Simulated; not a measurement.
# Rb4Se6, PBE: a self-consistent calculation at fixed positions

Program: an electronic-structure code (development build), plane waves with its own PAW datasets. The cell is a known structure type with other elements put in, then strained and with its atoms displaced. It was generated, and needn't be a real material.

## Input

Lengths are in Å, energies in eV and positions fractional. Keys for the starting density, mixing and convergence are left out.

```yaml
crystal:
  lattice:
    - [3.928177, 5.58379, 7.7e-05]
    - [3.935985, -5.589276, 0.00136]
    - [-0.001485, 0.000932, -8.118799]
  atoms:
    - { symbol: Rb, position: [0.564522, 0.415963, 0.346638] }
    - { symbol: Rb, position: [0.427687, 0.556831, 0.815056] }
    - { symbol: Rb, position: [0.103604, 0.887597, 0.043293] }
    - { symbol: Rb, position: [0.914755, 0.102349, 0.547473] }
    - { symbol: Se, position: [0.788238, 0.208788, 0.998157] }
    - { symbol: Se, position: [0.230581, 0.799546, 0.481596] }
    - { symbol: Se, position: [0.069148, 0.395299, 0.171332] }
    - { symbol: Se, position: [0.932372, 0.591649, 0.668844] }
    - { symbol: Se, position: [0.590501, 0.93933, 0.171577] }
    - { symbol: Se, position: [0.399688, 0.060867, 0.663343] }
kpoints:
  mp_grid: { grid: [3, 3, 3], shift: [0.5, 0.0, 0.5] }
magnetization:
  spin_polarized: false
scf:
  occupations: { method: fermi_dirac }
  lower_state_search: "off"
hamiltonian:
  pseudopotentials: { kind: paw }
  xc: pbe
basis:
  ecutwfc: 420
```

## Result

- Free energy: -45891.6959 eV per cell, -4589.1696 eV per atom (its zero depends on the PAW datasets)
- Energy extrapolated to zero smearing: -45891.6921 eV per cell
- Valence electrons: 132
- k-points at the start of the run: 14
- Spin: not polarised

Electrons near each atom are the smooth valence density's integral over a sphere (radii in Å: Rb 1.40, Se 1.40). The spheres may overlap, only waves up to 11 Å⁻¹ are summed, and the values aren't ionic charges.

| Atom | Electrons |
|---|---|
| Rb 1 | 7.46 |
| Rb 2 | 7.45 |
| Rb 3 | 7.45 |
| Rb 4 | 7.45 |
| Se 5 | 14.99 |
| Se 6 | 14.94 |
| Se 7 | 14.98 |
| Se 8 | 14.91 |
| Se 9 | 15.00 |
| Se 10 | 15.05 |

Long-wave Fourier components of the smooth valence density, as the integral over the cell of the density times exp(-iG·r), in electrons:

| h k l | d, Å | Re | Im |
|---|---|---|---|
| 0 0 1 | 8.119 | -2.09 | -1.11 |
| 0 1 0 | 6.435 | 9.79 | -1.96 |
| 1 0 0 | 6.427 | 6.64 | -2.18 |
| 1 -1 0 | 5.587 | -42.3 | 0.05 |
| 0 1 -1 | 5.044 | 5.76 | -16.0 |
| 0 1 1 | 5.042 | -6.11 | -20.1 |
| 1 0 -1 | 5.039 | -1.98 | 18.9 |
| 1 0 1 | 5.039 | 6.76 | 19.6 |
| 1 -1 1 | 4.603 | 27.0 | 30.0 |
| 1 -1 -1 | 4.602 | -28.0 | 25.2 |
| 0 0 2 | 4.059 | 1.94 | -37.2 |
| 1 1 0 | 3.932 | -2.92 | -2.85 |
| 1 1 -1 | 3.539 | -0.39 | 3.73 |
| 1 1 1 | 3.538 | 0.77 | 3.34 |

This state isn't known to be the ground state.
